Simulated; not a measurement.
# Ce2Nd2I7, PBE: a self-consistent calculation at fixed positions

Program: an electronic-structure code (development build), plane waves with its own PAW datasets. The cell is a crystal's, with a point defect. It was generated, and needn't be a real material.

## Input

Lengths are in Å, energies in eV and positions fractional. Keys for the starting density, mixing and convergence are left out.

```yaml
crystal:
  lattice:
    - [-1.71521, -0.130227, 8.200491]
    - [7.061666, 0.016495, -0.070916]
    - [2.689797, 7.183329, 3.954509]
  atoms:
    - { symbol: Ce, position: [0.488328, 0.743327, 0.008876] }
    - { symbol: Ce, position: [0.495492, 0.25343, 0.001534] }
    - { symbol: Nd, position: [0.139722, 0.895967, 0.71599] }
    - { symbol: Nd, position: [0.871584, 0.123095, 0.261561] }
    - { symbol: I, position: [0.810966, 0.707508, 0.638684] }
    - { symbol: I, position: [0.564182, 0.149498, 0.654296] }
    - { symbol: I, position: [0.429743, 0.83704, 0.363018] }
    - { symbol: I, position: [0.747249, 0.509341, 0.130723] }
    - { symbol: I, position: [0.130825, 0.859743, 0.12586] }
    - { symbol: I, position: [0.249977, 0.508835, 0.871511] }
    - { symbol: I, position: [0.866947, 0.121959, 0.869756] }
kpoints:
  mp_grid: { grid: [3, 3, 3], shift: [0.5, 0.0, 0.0] }
magnetization:
  spin_polarized: false
scf:
  occupations: { method: fermi_dirac }
  lower_state_search: "off"
hamiltonian:
  pseudopotentials: { kind: paw }
  xc: pbe
basis:
  ecutwfc: 420
```

## Result

- Free energy: -80412.0807 eV per cell, -7310.1892 eV per atom (its zero depends on the PAW datasets)
- Energy extrapolated to zero smearing: -80411.0004 eV per cell
- Valence electrons: 171
- k-points at the start of the run: 14
- Spin: not polarised

Electrons near each atom are the smooth valence density's integral over a sphere (radii in Å: Ce 1.40, Nd 1.40, I 1.40). The spheres may overlap, only waves up to 11 Å⁻¹ are summed, and the values aren't ionic charges.

| Atom | Electrons |
|---|---|
| Ce 1 | 9.41 |
| Ce 2 | 9.39 |
| Nd 3 | 11.52 |
| Nd 4 | 11.50 |
| I 5 | 15.14 |
| I 6 | 15.15 |
| I 7 | 15.14 |
| I 8 | 15.16 |
| I 9 | 15.17 |
| I 10 | 15.17 |
| I 11 | 15.16 |

Long-wave Fourier components of the smooth valence density, as its integral over the cell times exp(-iG·r), in electrons:

| h k l | d, Å | Re | Im |
|---|---|---|---|
| 0 0 1 | 7.238 | 30.2 | 12.0 |
| 1 0 0 | 7.217 | -5.80 | 12.2 |
| 1 0 1 | 7.030 | 8.06 | -4.80 |
| 0 1 0 | 6.231 | 19.5 | 16.8 |
| 0 1 1 | 6.222 | -6.87 | -9.06 |
| 1 -1 0 | 5.938 | -14.7 | -8.13 |
| 1 1 1 | 4.791 | -11.7 | -8.82 |
| 1 -1 -1 | 4.638 | 7.31 | -1.56 |
| 1 -1 1 | 4.545 | 3.78 | 12.6 |
| 1 0 -1 | 4.213 | 6.05 | -9.66 |
| 1 0 2 | 4.101 | 3.60 | -10.2 |
| 2 0 1 | 4.090 | -1.72 | -12.3 |
| 1 1 0 | 4.031 | 26.6 | 1.19 |
| 1 1 2 | 3.960 | -14.6 | 11.3 |

This state isn't known to be the ground state.
